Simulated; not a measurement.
# Ca2I4, r2SCANh: a self-consistent calculation at fixed positions

Program: an electronic-structure code (development build), plane waves with its own PAW datasets. The cell is strained, with displaced atoms. It was generated, and needn't be a real material.

## Input

Lengths are in Å, energies in eV and positions fractional. Keys for the starting density, mixing and convergence are left out.

```yaml
crystal:
  lattice:
    - [6.621355, 3.938612, -0.038283]
    - [-2.129482, 3.804142, -0.100547]
    - [2.294302, 3.718928, 6.798734]
  atoms:
    - { symbol: Ca, position: [0.970605, 0.97408, 0.047839] }
    - { symbol: Ca, position: [0.560541, 0.470405, 0.948203] }
    - { symbol: I, position: [0.047625, 0.331876, 0.227605] }
    - { symbol: I, position: [0.544364, 0.842981, 0.284201] }
    - { symbol: I, position: [0.452752, 0.163651, 0.762644] }
    - { symbol: I, position: [0.98581, 0.616984, 0.745178] }
kpoints:
  mp_grid: { grid: [2, 3, 2], shift: [0, 0, 0] }
magnetization:
  spin_polarized: false
scf:
  occupations: { method: methfessel_paxton, width: 0.098 }
hamiltonian:
  pseudopotentials: { kind: paw }
  xc: r2scanh
basis:
  ecutwfc: 500
```

## Result

The hybrid ran on the mesh above. Its free energy and density were then corrected to a 3×4×3 mesh, by adding the change that an r2SCAN run showed between the two meshes.

- Free energy: -33765.1905 eV per cell, -5627.5318 eV per atom (its zero depends on the PAW datasets)
- Valence electrons: 88
- k-points at the start of the run: 8
- Spin: not polarised

Electrons near each atom are the smooth valence density's integral over a sphere (radii in Å: Ca 1.40, I 1.40). The spheres may overlap, only waves up to 11 Å⁻¹ are summed, and the values aren't ionic charges.

| Atom | Electrons |
|---|---|
| Ca 1 | 8.54 |
| Ca 2 | 8.47 |
| I 3 | 15.25 |
| I 4 | 15.16 |
| I 5 | 15.23 |
| I 6 | 15.19 |

Long-wave Fourier components of the smooth valence density, as its integral over the cell times exp(-iG·r), in electrons:

| h k l | d, Å | Re | Im |
|---|---|---|---|
| 0 0 1 | 6.862 | 15.8 | 0.60 |
| 1 0 0 | 6.742 | 1.01 | 1.34 |
| 1 0 1 | 6.690 | 6.24 | -1.87 |
| 0 1 0 | 4.207 | -2.07 | -3.08 |
| 0 1 1 | 4.097 | 1.00 | -12.8 |
| 1 0 -1 | 3.949 | 1.52 | 5.56 |
| 1 0 2 | 3.918 | -3.17 | -12.5 |
| 2 0 1 | 3.851 | -9.79 | 0.56 |
| 1 1 1 | 3.833 | -18.0 | 1.16 |
| 1 -1 0 | 3.749 | -5.19 | -0.67 |
| 0 0 2 | 3.431 | -33.5 | 2.93 |
| 1 1 0 | 3.412 | -22.4 | 0.16 |
| 2 0 0 | 3.371 | 48.9 | -5.94 |
| 2 0 2 | 3.345 | -25.6 | 3.36 |

This state isn't known to be the ground state.
